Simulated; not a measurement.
# Hf2Br8, r2SCAN: a self-consistent calculation at fixed positions

Program: an electronic-structure code (development build), plane waves with its own PAW datasets. The cell is a known structure type with other elements put in, at an estimated volume, with no exact symmetry. It was generated, and needn't be a real material.

## Input

Lengths are in Å, energies in eV and positions fractional. Keys for the starting density, mixing and convergence are left out.

```yaml
crystal:
  lattice:
    - [6.7359677, 0.02653154, -0.05657035]
    - [0.03093413, 7.90224817, -0.02189688]
    - [-2.20684373, -0.02588131, 6.46289448]
  atoms:
    - { symbol: Hf, position: [0.470465, 0.341539, 0.238938] }
    - { symbol: Hf, position: [0.521511, 0.692306, 0.748531] }
    - { symbol: Br, position: [0.228599, 0.581641, 0.992004] }
    - { symbol: Br, position: [0.725651, 0.624453, 0.498638] }
    - { symbol: Br, position: [0.718494, 0.422785, 0.984068] }
    - { symbol: Br, position: [0.270746, 0.382106, 0.515935] }
    - { symbol: Br, position: [0.224851, 0.132141, 0.051795] }
    - { symbol: Br, position: [0.780865, 0.116554, 0.499944] }
    - { symbol: Br, position: [0.780915, 0.844193, 0.978647] }
    - { symbol: Br, position: [0.22894, 0.852573, 0.505683] }
kpoints:
  mp_grid: { grid: [3, 3, 3], shift: [0.0, 0.0, 0.0] }
magnetization:
  spin_polarized: false
scf:
  occupations: { method: fermi_dirac }
  lower_state_search: "off"
hamiltonian:
  pseudopotentials: { kind: paw }
  xc: r2scan
basis:
  ecutwfc: 500
```

## Result

- Free energy: -53823.2112 eV per cell, -5382.3211 eV per atom (its zero depends on the PAW datasets)
- Energy extrapolated to zero smearing: -53823.2112 eV per cell
- Valence electrons: 108
- k-points at the start of the run: 14
- Spin: not polarised

Electrons near each atom are the smooth valence density's integral over a sphere (radii in Å: Hf 1.40, Br 1.40). The spheres may overlap, only waves up to 11 Å⁻¹ are summed, and the values aren't ionic charges.

| Atom | Electrons |
|---|---|
| Hf 1 | 23.68 |
| Hf 2 | 23.98 |
| Br 3 | 6.10 |
| Br 4 | 6.13 |
| Br 5 | 6.12 |
| Br 6 | 6.09 |
| Br 7 | 6.16 |
| Br 8 | 6.02 |
| Br 9 | 6.28 |
| Br 10 | 6.14 |

Long-wave Fourier components of the smooth valence density, as its integral over the cell times exp(-iG·r), in electrons:

| h k l | d, Å | Re | Im |
|---|---|---|---|
| 0 1 0 | 7.902 | -25.4 | 3.92 |
| 0 0 1 | 6.444 | 0.82 | 0.62 |
| 1 0 0 | 6.356 | -43.7 | -1.31 |
| 1 0 -1 | 5.533 | 9.03 | 0.32 |
| 0 1 -1 | 5.007 | 36.6 | -3.92 |
| 0 1 1 | 4.981 | -43.0 | 0.93 |
| 1 1 0 | 4.966 | 14.0 | -0.05 |
| 1 -1 0 | 4.939 | 31.2 | 2.94 |
| 1 1 -1 | 4.553 | -41.6 | 3.88 |
| 1 -1 -1 | 4.512 | 37.8 | 1.44 |
| 0 2 0 | 3.951 | -20.9 | 4.23 |
| 1 0 1 | 3.922 | -8.16 | -0.59 |
| 1 1 1 | 3.514 | 31.7 | -0.86 |
| 1 -1 1 | 3.513 | -28.0 | -7.50 |

This state isn't known to be the ground state.
